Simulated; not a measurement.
# Se8La4Cu4, r2SCAN: a self-consistent calculation at fixed positions

Program: an electronic-structure code (development build), plane waves with its own PAW datasets. The cell matches entry 1532579 of the Crystallography Open Database, at 1.046 times its volume per atom.

## Input

Lengths are in Å, energies in eV and positions fractional. Keys for the starting density, mixing and convergence are left out.

```yaml
crystal:
  lattice:
    - [6.917511, 0.0, 0.0]
    - [0.0, 7.696647, 0.0]
    - [-0.963967, 0.0, 7.250636]
  atoms:
    - { symbol: Se, position: [0.58664, 0.27418, 0.00057] }
    - { symbol: Se, position: [0.41336, 0.77418, 0.49943] }
    - { symbol: Se, position: [0.41336, 0.72582, 0.99943] }
    - { symbol: Se, position: [0.58664, 0.22582, 0.50057] }
    - { symbol: La, position: [0.30828, 0.04995, 0.19935] }
    - { symbol: La, position: [0.69172, 0.54995, 0.30065] }
    - { symbol: La, position: [0.69172, 0.95005, 0.80065] }
    - { symbol: La, position: [0.30828, 0.45005, 0.69935] }
    - { symbol: Se, position: [0.09587, 0.38951, 0.27735] }
    - { symbol: Se, position: [0.90413, 0.88951, 0.22265] }
    - { symbol: Se, position: [0.90413, 0.61049, 0.72265] }
    - { symbol: Se, position: [0.09587, 0.11049, 0.77735] }
    - { symbol: Cu, position: [0.072, 0.6621, 0.0522] }
    - { symbol: Cu, position: [0.928, 0.1621, 0.4478] }
    - { symbol: Cu, position: [0.928, 0.3379, 0.9478] }
    - { symbol: Cu, position: [0.072, 0.8379, 0.5522] }
kpoints:
  mp_grid: { grid: [3, 3, 3], shift: [0.5, 0.0, 0.5] }
magnetization:
  spin_polarized: false
scf:
  occupations: { method: fermi_dirac }
  lower_state_search: "off"
hamiltonian:
  pseudopotentials: { kind: paw }
  xc: r2scan
basis:
  ecutwfc: 500
```

## Result

- Free energy: -95433.2208 eV per cell, -5964.5763 eV per atom (its zero depends on the PAW datasets)
- Energy extrapolated to zero smearing: -95433.2206 eV per cell
- Valence electrons: 248
- k-points at the start of the run: 10
- Spin: not polarised

Electrons near each atom are the smooth valence density's integral over a sphere (radii in Å: Se 1.40, La 1.40, Cu 1.40). The spheres may overlap, only waves up to 11 Å⁻¹ are summed, and the values aren't ionic charges.

| Atom | Electrons |
|---|---|
| Se 1 | 15.20 |
| Se 2 | 15.20 |
| Se 3 | 15.20 |
| Se 4 | 15.20 |
| La 5 | 8.11 |
| La 6 | 8.11 |
| La 7 | 8.11 |
| La 8 | 8.11 |
| Se 9 | 15.14 |
| Se 10 | 15.14 |
| Se 11 | 15.14 |
| Se 12 | 15.14 |
| Cu 13 | 18.41 |
| Cu 14 | 18.41 |
| Cu 15 | 18.41 |
| Cu 16 | 18.41 |

Long-wave Fourier components of the smooth valence density, as its integral over the cell times exp(-iG·r), in electrons:

| h k l | d, Å | Re | Im |
|---|---|---|---|
| 1 0 0 | 6.857 | 50.1 | 0.00 |
| 0 1 1 | 5.278 | -26.5 | 0.00 |
| 0 1 -1 | 5.278 | -26.5 | 0.00 |
| 1 1 0 | 5.120 | 25.6 | 0.00 |
| 1 -1 0 | 5.120 | -25.6 | 0.00 |
| 1 1 -1 | 4.391 | -25.6 | 0.00 |
| 1 -1 -1 | 4.391 | -25.6 | 0.00 |
| 1 1 1 | 4.001 | -12.3 | 0.00 |
| 1 -1 1 | 4.001 | -12.3 | 0.00 |
| 0 2 0 | 3.848 | -49.7 | 0.00 |
| 0 0 2 | 3.625 | 35.8 | 0.00 |
| 2 0 0 | 3.429 | 62.7 | 0.00 |
| 0 2 1 | 3.399 | 17.4 | 0.00 |
| 0 2 -1 | 3.399 | -17.4 | 0.00 |

This state isn't known to be the ground state.
